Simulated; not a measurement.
# PbSiHf3, HSE06: a self-consistent calculation at fixed positions

Program: an electronic-structure code (development build), plane waves with its own PAW datasets. The cell is a known structure type with other elements put in, at an estimated volume. It was generated, and needn't be a real material.

## Input

Lengths are in Å, energies in eV and positions fractional. Keys for the starting density, mixing and convergence are left out.

```yaml
crystal:
  lattice:
    - [4.715007, 0.0, 0.0]
    - [0.0, 4.715007, 0.0]
    - [0.0, 0.0, 4.715007]
  atoms:
    - { symbol: Pb, position: [0.0, 0.0, 0.0] }
    - { symbol: Si, position: [0.5, 0.5, 0.5] }
    - { symbol: Hf, position: [0.0, 0.5, 0.5] }
    - { symbol: Hf, position: [0.5, 0.0, 0.5] }
    - { symbol: Hf, position: [0.5, 0.5, 0.0] }
kpoints:
  mp_grid: { grid: [2, 2, 2], shift: [0, 0, 0] }
magnetization:
  spin_polarized: false
scf:
  occupations: { method: fermi_dirac, width: 0.025 }
hamiltonian:
  pseudopotentials: { kind: paw }
  xc: hse06
basis:
  ecutwfc: 420
```

## Result

The hybrid ran on the mesh above. Its free energy and density were then corrected to a 4×4×4 mesh, by adding the change that a PBE run showed between the two meshes.

- Free energy: -59710.1218 eV per cell, -11942.0244 eV per atom (its zero depends on the PAW datasets)
- Valence electrons: 96
- k-points at the start of the run: 4
- Spin: not polarised

Electrons near each atom are the smooth valence density's integral over a sphere (radii in Å: Pb 1.40, Si 1.40, Hf 1.40). The spheres may overlap, only waves up to 11 Å⁻¹ are summed, and the values aren't ionic charges.

| Atom | Electrons |
|---|---|
| Pb 1 | 12.06 |
| Si 2 | 4.82 |
| Hf 3 | 24.14 |
| Hf 4 | 24.14 |
| Hf 5 | 24.14 |

Long-wave Fourier components of the smooth valence density, as its integral over the cell times exp(-iG·r), in electrons:

| h k l | d, Å | Re | Im |
|---|---|---|---|
| 0 0 1 | 4.715 | -13.7 | 0.00 |
| 0 1 0 | 4.715 | -13.7 | 0.00 |
| 1 0 0 | 4.715 | -13.7 | 0.00 |
| 0 1 1 | 3.334 | -8.60 | 0.00 |
| 0 1 -1 | 3.334 | -8.60 | 0.00 |
| 1 0 1 | 3.334 | -8.60 | 0.00 |
| 1 0 -1 | 3.334 | -8.60 | 0.00 |
| 1 1 0 | 3.334 | -8.60 | 0.00 |
| 1 -1 0 | 3.334 | -8.60 | 0.00 |
| 1 1 1 | 2.722 | 54.4 | 0.00 |
| 1 1 -1 | 2.722 | 54.4 | 0.00 |
| 1 -1 1 | 2.722 | 54.4 | 0.00 |
| 1 -1 -1 | 2.722 | 54.4 | 0.00 |
| 0 0 2 | 2.357 | 49.0 | 0.00 |

This state isn't known to be the ground state.
